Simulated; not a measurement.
# Pr2Te2, PBE: a self-consistent calculation at fixed positions

Program: an electronic-structure code (development build), plane waves with its own PAW datasets. The cell matches entry 9008705 of the Crystallography Open Database, at 0.977 times its volume per atom.

## Input

Lengths are in Å, energies in eV and positions fractional. Keys for the starting density, mixing and convergence are left out.

```yaml
crystal:
  lattice:
    - [0.0, 3.13017119, 3.13017119]
    - [3.13017119, 0.0, 3.13017119]
    - [6.26034238, 6.26034238, 0.0]
  atoms:
    - { symbol: Pr, position: [0.0, 0.0, 0.0] }
    - { symbol: Pr, position: [0.0, 0.0, 0.5] }
    - { symbol: Te, position: [0.5, 0.5, 0.25] }
    - { symbol: Te, position: [0.5, 0.5, 0.75] }
kpoints:
  mp_grid: { grid: [5, 5, 3], shift: [0.5, 0.5, 0.5] }
magnetization:
  spin_polarized: true
scf:
  occupations: { method: fermi_dirac, width: 0.0886 }
hamiltonian:
  pseudopotentials: { kind: paw }
  xc: pbe
basis:
  ecutwfc: 420
```

## Result

- Free energy: -27835.2124 eV per cell, -6958.8031 eV per atom (its zero depends on the PAW datasets)
- Energy extrapolated to zero smearing: -27835.0927 eV per cell
- Valence electrons: 58
- k-points at the start of the run: 38 (the crystal's symmetry wasn't imposed)
- Spin: collinear
- Total spin moment of the cell: about 5.1 μB

Electrons near each atom are the smooth valence density's integral over a sphere (radii in Å: Pr 1.40, Te 1.40). The spheres may overlap, only waves up to 11 Å⁻¹ are summed, and the values aren't ionic charges. The spin moments are the program's own, from other spheres that don't overlap.

| Atom | Electrons | Spin moment, μB |
|---|---|---|
| Pr 1 | 10.50 | 2.32 |
| Pr 2 | 10.50 | 2.32 |
| Te 3 | 14.31 | -0.03 |
| Te 4 | 14.31 | -0.03 |

Long-wave Fourier components of the smooth valence density, as its integral over the cell times exp(-iG·r), in electrons:

| h k l | d, Å | Re | Im |
|---|---|---|---|
| 0 0 2 | 3.614 | -7.63 | 0.00 |
| 0 1 0 | 3.614 | -7.64 | 0.00 |
| 1 0 0 | 3.614 | -7.64 | 0.00 |
| 1 1 2 | 3.614 | -7.64 | 0.00 |
| 0 1 2 | 3.130 | 31.5 | 0.00 |
| 1 0 2 | 3.130 | 31.5 | 0.00 |
| 1 1 0 | 3.130 | 31.5 | 0.00 |
| 1 2 2 | 2.213 | 20.2 | 0.00 |
| 2 1 2 | 2.213 | 20.2 | 0.00 |
| 0 1 -2 | 2.213 | 20.2 | 0.00 |
| 1 0 -2 | 2.213 | 20.2 | 0.00 |
| 1 1 4 | 2.213 | 20.2 | 0.00 |
| 1 -1 0 | 2.213 | 20.2 | 0.00 |
| 0 1 4 | 1.888 | -6.73 | 0.00 |

This state isn't known to be the ground state. An open f shell has many self-consistent states, and a run often ends in a higher one.
